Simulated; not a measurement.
# NdBi2O4ClN2Ti, PBE: a self-consistent calculation at fixed positions

Program: an electronic-structure code (development build), plane waves with its own PAW datasets. The cell is a stack of two films. It was generated, and needn't be a real material.

## Input

Lengths are in Å, energies in eV and positions fractional. Keys for the starting density, mixing and convergence are left out.

```yaml
crystal:
  lattice:
    - [3.416919, -0.02866, 0.063081]
    - [-0.036882, 4.407537, 0.072895]
    - [0.225991, 0.202934, 12.171705]
  atoms:
    - { symbol: Nd, position: [0.948141, 0.218576, 0.488083] }
    - { symbol: Bi, position: [0.434924, 0.724259, 0.267863] }
    - { symbol: Bi, position: [0.463609, 0.697648, 0.718226] }
    - { symbol: O, position: [0.368024, 0.147928, 0.348793] }
    - { symbol: O, position: [0.872184, 0.680148, 0.350811] }
    - { symbol: O, position: [0.423848, 0.156437, 0.612325] }
    - { symbol: O, position: [0.886431, 0.694721, 0.611152] }
    - { symbol: Cl, position: [0.918731, 0.18108, 0.082812] }
    - { symbol: "N", position: [0.405641, 0.827649, 0.955159] }
    - { symbol: "N", position: [0.493762, 0.334298, 0.833515] }
    - { symbol: Ti, position: [0.971036, 0.593193, 0.891591] }
kpoints:
  mp_grid: { grid: [5, 4, 2], shift: [0.5, 0.5, 0.5] }
magnetization:
  spin_polarized: false
scf:
  occupations: { method: fermi_dirac }
  lower_state_search: "off"
hamiltonian:
  pseudopotentials: { kind: paw }
  xc: pbe
basis:
  ecutwfc: 420
```

## Result

- Free energy: -38736.6711 eV per cell, -3521.5156 eV per atom (its zero depends on the PAW datasets)
- Energy extrapolated to zero smearing: -38736.3538 eV per cell
- Valence electrons: 97
- k-points at the start of the run: 20
- Spin: not polarised

Electrons near each atom are the smooth valence density's integral over a sphere (radii in Å: Nd 1.40, Bi 1.40, O 0.95, Cl 1.28, N 1.02, Ti 1.40). The spheres may overlap, only waves up to 11 Å⁻¹ are summed, and the values aren't ionic charges.

| Atom | Electrons |
|---|---|
| Nd 1 | 11.57 |
| Bi 2 | 13.16 |
| Bi 3 | 13.18 |
| O 4 | 5.66 |
| O 5 | 5.86 |
| O 6 | 5.62 |
| O 7 | 5.73 |
| Cl 8 | 6.10 |
| N 9 | 4.47 |
| N 10 | 4.68 |
| Ti 11 | 11.05 |

Long-wave Fourier components of the smooth valence density, as its integral over the cell times exp(-iG·r), in electrons:

| h k l | d, Å | Re | Im |
|---|---|---|---|
| 0 0 1 | 12.160 | -11.5 | 6.39 |
| 0 0 2 | 6.080 | -7.30 | 10.4 |
| 0 1 0 | 4.405 | -6.78 | 12.7 |
| 0 1 1 | 4.187 | -8.85 | -2.05 |
| 0 1 -1 | 4.098 | -2.15 | 15.2 |
| 0 0 3 | 4.053 | 10.1 | 10.9 |
| 0 1 2 | 3.626 | 3.43 | -29.5 |
| 0 1 -2 | 3.512 | 11.7 | -12.6 |
| 1 0 0 | 3.415 | -5.48 | -1.09 |
| 1 0 1 | 3.320 | -1.08 | -3.95 |
| 1 0 -1 | 3.256 | 1.26 | 0.66 |
| 0 0 4 | 3.040 | -5.69 | -4.39 |
| 0 1 3 | 3.034 | -8.06 | 12.3 |
| 1 0 2 | 3.026 | 24.5 | 9.75 |

This state isn't known to be the ground state.
